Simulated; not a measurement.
# O12Ca2Ba4Ni2, PBE: a self-consistent calculation at fixed positions

Program: an electronic-structure code (development build), plane waves with its own PAW datasets. The cell is disordered. It was generated, and needn't be a real material.

## Input

Lengths are in Å, energies in eV and positions fractional. Keys for the starting density, mixing and convergence are left out.

```yaml
crystal:
  lattice:
    - [7.04684, 0.757222, -0.873023]
    - [-0.898153, 6.590068, 0.387051]
    - [0.147951, -0.336487, 6.438554]
  atoms:
    - { symbol: O, position: [0.561005, 0.404104, 0.261698] }
    - { symbol: O, position: [0.569561, 0.446366, 0.531028] }
    - { symbol: O, position: [0.207406, 0.906884, 0.031879] }
    - { symbol: O, position: [0.396779, 0.010183, 0.764592] }
    - { symbol: O, position: [0.191711, 0.140398, 0.72877] }
    - { symbol: O, position: [0.447836, 0.849416, 0.971708] }
    - { symbol: O, position: [0.547831, 0.643405, 0.692258] }
    - { symbol: O, position: [0.184323, 0.885376, 0.738743] }
    - { symbol: O, position: [0.609489, 0.943595, 0.69906] }
    - { symbol: O, position: [0.311064, 0.129051, 0.964169] }
    - { symbol: O, position: [0.367624, 0.566449, 0.461262] }
    - { symbol: O, position: [0.008483, 0.79674, 0.521048] }
    - { symbol: Ca, position: [0.637808, 0.207862, 0.977778] }
    - { symbol: Ca, position: [0.281597, 0.562766, 0.096642] }
    - { symbol: Ba, position: [0.870462, 0.23719, 0.535957] }
    - { symbol: Ba, position: [0.311425, 0.135057, 0.363761] }
    - { symbol: Ba, position: [0.661933, 0.778276, 0.343806] }
    - { symbol: Ba, position: [0.8812, 0.733813, 0.882183] }
    - { symbol: Ni, position: [0.020015, 0.183924, 0.004477], spin: 0.0 }
    - { symbol: Ni, position: [0.366875, 0.402927, 0.731942], spin: -4.54 }
kpoints:
  mp_grid: { grid: [3, 3, 3], shift: [0.0, 0.5, 0.0] }
magnetization:
  spin_polarized: true
scf:
  occupations: { method: methfessel_paxton, width: 0.0534 }
  lower_state_search: "off"
hamiltonian:
  pseudopotentials: { kind: paw }
  xc: pbe
basis:
  ecutwfc: 420
```

## Result

- Free energy: -45889.9920 eV per cell, -2294.4996 eV per atom (its zero depends on the PAW datasets)
- Valence electrons: 168
- Spin: collinear
- Total spin moment of the cell: about -2.0 μB

Electrons near each atom are the smooth valence density's integral over a sphere (radii in Å: O 0.95, Ca 1.40, Ba 1.40, Ni 1.38). The spheres may overlap, only waves up to 11 Å⁻¹ are summed, and the values aren't ionic charges. The spin moments are the program's own, from other spheres that don't overlap.

| Atom | Electrons | Spin moment, μB |
|---|---|---|
| O 1 | 5.61 | -0.04 |
| O 2 | 5.57 | 0.11 |
| O 3 | 5.55 | -0.29 |
| O 4 | 5.55 | -0.21 |
| O 5 | 5.64 | 0.03 |
| O 6 | 5.50 | -0.54 |
| O 7 | 5.53 | -0.10 |
| O 8 | 5.45 | -0.24 |
| O 9 | 5.55 | -0.07 |
| O 10 | 5.61 | 0.00 |
| O 11 | 5.54 | 0.26 |
| O 12 | 5.45 | -0.05 |
| Ca 13 | 8.65 | 0.00 |
| Ca 14 | 8.62 | 0.00 |
| Ba 15 | 7.44 | 0.01 |
| Ba 16 | 7.50 | 0.00 |
| Ba 17 | 7.50 | -0.01 |
| Ba 18 | 7.49 | -0.01 |
| Ni 19 | 17.45 | -0.27 |
| Ni 20 | 17.74 | -0.30 |

Long-wave Fourier components of the smooth valence density, as its integral over the cell times exp(-iG·r), in electrons:

| h k l | d, Å | Re | Im |
|---|---|---|---|
| 1 0 0 | 7.097 | -22.4 | -27.2 |
| 0 1 0 | 6.658 | 7.14 | -16.5 |
| 0 0 1 | 6.413 | 14.4 | 30.6 |
| 1 0 -1 | 5.028 | 1.79 | -5.16 |
| 1 -1 0 | 4.943 | 29.9 | 2.31 |
| 1 1 0 | 4.773 | 13.3 | -6.58 |
| 0 1 -1 | 4.620 | 15.5 | -18.4 |
| 0 1 1 | 4.618 | 21.3 | -5.93 |
| 1 0 1 | 4.528 | 25.2 | -19.1 |
| 1 -1 -1 | 4.061 | -13.6 | -3.91 |
| 1 1 -1 | 3.966 | 1.19 | -6.76 |
| 1 -1 1 | 3.784 | -7.90 | 14.9 |
| 1 1 1 | 3.705 | -6.55 | -19.1 |
| 2 0 0 | 3.549 | 7.49 | 6.44 |

This state isn't known to be the ground state.
